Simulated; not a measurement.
# AlH, BLYP: a self-consistent calculation at fixed positions

Program: an electronic-structure code (development build), plane waves with its own PAW datasets. The cell is a known structure type with other elements put in, at an estimated volume. It was generated, and needn't be a real material.

## Input

Lengths are in Å, energies in eV and positions fractional. Keys for the starting density, mixing and convergence are left out.

```yaml
crystal:
  lattice:
    - [0.0, 2.242355, 2.242355]
    - [2.242355, 0.0, 2.242355]
    - [2.242355, 2.242355, 0.0]
  atoms:
    - { symbol: Al, position: [0.0, 0.0, 0.0] }
    - { symbol: H, position: [0.5, 0.5, 0.5] }
kpoints:
  mp_grid: { grid: [7, 7, 7], shift: [0.0, 0.0, 0.0] }
magnetization:
  spin_polarized: false
scf:
  occupations: { method: fermi_dirac, width: 0.0356 }
  lower_state_search: "off"
hamiltonian:
  pseudopotentials: { kind: paw }
  xc: blyp
basis:
  ecutwfc: 420
```

## Result

- Free energy: -555.3807 eV per cell, -277.6903 eV per atom (its zero depends on the PAW datasets)
- Energy extrapolated to zero smearing: -555.3772 eV per cell
- Valence electrons: 4
- k-points at the start of the run: 20
- Spin: not polarised

Electrons near each atom are the smooth valence density's integral over a sphere (radii in Å: Al 1.40, H 0.66). The spheres may overlap, only waves up to 11 Å⁻¹ are summed, and the values aren't ionic charges.

| Atom | Electrons |
|---|---|
| Al 1 | 1.87 |
| H 2 | 0.61 |

Long-wave Fourier components of the smooth valence density, as its integral over the cell times exp(-iG·r), in electrons:

| h k l | d, Å | Re | Im |
|---|---|---|---|
| 1 1 1 | 2.589 | -0.43 | 0.00 |
| 0 0 1 | 2.589 | -0.43 | 0.00 |
| 0 1 0 | 2.589 | -0.43 | 0.00 |
| 1 0 0 | 2.589 | -0.43 | 0.00 |
| 0 1 1 | 2.242 | 0.50 | 0.00 |
| 1 0 1 | 2.242 | 0.50 | 0.00 |
| 1 1 0 | 2.242 | 0.50 | 0.00 |
| 0 1 -1 | 1.586 | 0.15 | 0.00 |
| 1 0 -1 | 1.586 | 0.15 | 0.00 |
| 1 1 2 | 1.586 | 0.15 | 0.00 |
| 1 2 1 | 1.586 | 0.15 | 0.00 |
| 1 -1 0 | 1.586 | 0.15 | 0.00 |
| 2 1 1 | 1.586 | 0.15 | 0.00 |
| 0 1 2 | 1.352 | -0.24 | 0.00 |

This state isn't known to be the ground state.
